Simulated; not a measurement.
# NbSi2, PBEsol: a self-consistent calculation at fixed positions

Program: an electronic-structure code (development build), plane waves with its own PAW datasets. The cell is a known structure type with other elements put in, at an estimated volume. It was generated, and needn't be a real material.

## Input

Lengths are in Å, energies in eV and positions fractional. Keys for the starting density, mixing and convergence are left out.

```yaml
crystal:
  lattice:
    - [0.0, 3.280416, 0.0]
    - [3.280416, 0.0, 0.0]
    - [1.640208, 1.640208, -4.406824]
  atoms:
    - { symbol: Nb, position: [0.0, 0.0, 0.0] }
    - { symbol: Si, position: [0.333, 0.333, 0.334] }
    - { symbol: Si, position: [0.667, 0.667, 0.666] }
kpoints:
  mp_grid: { grid: [6, 6, 4], shift: [0.5, 0.5, 0.0] }
magnetization:
  spin_polarized: false
scf:
  occupations: { method: fermi_dirac }
  lower_state_search: "off"
hamiltonian:
  pseudopotentials: { kind: paw }
  xc: pbesol
basis:
  ecutwfc: 420
```

## Result

- Free energy: -5739.8240 eV per cell, -1913.2747 eV per atom (its zero depends on the PAW datasets)
- Energy extrapolated to zero smearing: -5739.8054 eV per cell
- Valence electrons: 21
- k-points at the start of the run: 45
- Spin: not polarised

Electrons near each atom are the smooth valence density's integral over a sphere (radii in Å: Nb 1.40, Si 1.40). The spheres may overlap, only waves up to 11 Å⁻¹ are summed, and the values aren't ionic charges.

| Atom | Electrons |
|---|---|
| Nb 1 | 11.42 |
| Si 2 | 3.40 |
| Si 3 | 3.40 |

Long-wave Fourier components of the smooth valence density, as its integral over the cell times exp(-iG·r), in electrons:

| h k l | d, Å | Re | Im |
|---|---|---|---|
| 0 0 1 | 4.407 | 7.20 | 0.00 |
| 0 1 0 | 3.074 | 5.83 | 0.00 |
| 0 1 1 | 3.074 | 5.83 | 0.00 |
| 1 0 0 | 3.074 | 5.83 | 0.00 |
| 1 0 1 | 3.074 | 5.83 | 0.00 |
| 1 1 1 | 2.320 | 5.33 | 0.00 |
| 1 -1 0 | 2.320 | 5.33 | 0.00 |
| 0 0 2 | 2.203 | 4.14 | 0.00 |
| 0 1 -1 | 2.188 | 4.66 | 0.00 |
| 1 0 -1 | 2.188 | 4.66 | 0.00 |
| 0 1 2 | 2.188 | 4.66 | 0.00 |
| 1 0 2 | 2.188 | 4.66 | 0.00 |
| 1 1 0 | 2.053 | 3.78 | 0.00 |
| 1 1 2 | 2.053 | 3.78 | 0.00 |

This state isn't known to be the ground state.
